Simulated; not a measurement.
# PdO2, PBEsol: a self-consistent calculation at fixed positions

Program: an electronic-structure code (development build), plane waves with its own PAW datasets. The cell is a known structure type with other elements put in, at an estimated volume. It was generated, and needn't be a real material.

## Input

Lengths are in Å, energies in eV and positions fractional. Keys for the starting density, mixing and convergence are left out.

```yaml
crystal:
  lattice:
    - [0.0, 2.521452, 2.521452]
    - [2.521452, 0.0, 2.521452]
    - [2.521452, 2.521452, 0.0]
  atoms:
    - { symbol: Pd, position: [0.0, 0.0, 0.0] }
    - { symbol: O, position: [0.25, 0.25, 0.25] }
    - { symbol: O, position: [0.75, 0.75, 0.75] }
kpoints:
  mp_grid: { grid: [6, 6, 6], shift: [0.0, 0.0, 0.0] }
magnetization:
  spin_polarized: false
scf:
  occupations: { method: fermi_dirac }
  lower_state_search: "off"
hamiltonian:
  pseudopotentials: { kind: paw }
  xc: pbesol
basis:
  ecutwfc: 420
```

## Result

- Free energy: -8023.5591 eV per cell, -2674.5197 eV per atom (its zero depends on the PAW datasets)
- Energy extrapolated to zero smearing: -8023.5203 eV per cell
- Valence electrons: 30
- k-points at the start of the run: 16
- Spin: not polarised

Electrons near each atom are the smooth valence density's integral over a sphere (radii in Å: Pd 1.40, O 0.95). The spheres may overlap, only waves up to 11 Å⁻¹ are summed, and the values aren't ionic charges.

| Atom | Electrons |
|---|---|
| Pd 1 | 17.26 |
| O 2 | 5.46 |
| O 3 | 5.46 |

Long-wave Fourier components of the smooth valence density, as the integral over the cell of the density times exp(-iG·r), in electrons:

| h k l | d, Å | Re | Im |
|---|---|---|---|
| 0 0 1 | 2.912 | 11.2 | 0.00 |
| 0 1 0 | 2.912 | 11.2 | 0.00 |
| 1 0 0 | 2.912 | 11.2 | 0.00 |
| 1 1 1 | 2.912 | 11.2 | 0.00 |
| 0 1 1 | 2.522 | 2.21 | 0.00 |
| 1 0 1 | 2.522 | 2.21 | 0.00 |
| 1 1 0 | 2.522 | 2.21 | 0.00 |
| 0 1 -1 | 1.783 | 11.0 | 0.00 |
| 1 0 -1 | 1.783 | 11.0 | 0.00 |
| 1 1 2 | 1.783 | 11.0 | 0.00 |
| 1 2 1 | 1.783 | 11.0 | 0.00 |
| 1 -1 0 | 1.783 | 11.0 | 0.00 |
| 2 1 1 | 1.783 | 11.0 | 0.00 |
| 0 1 2 | 1.520 | 4.35 | 0.00 |

This state isn't known to be the ground state.
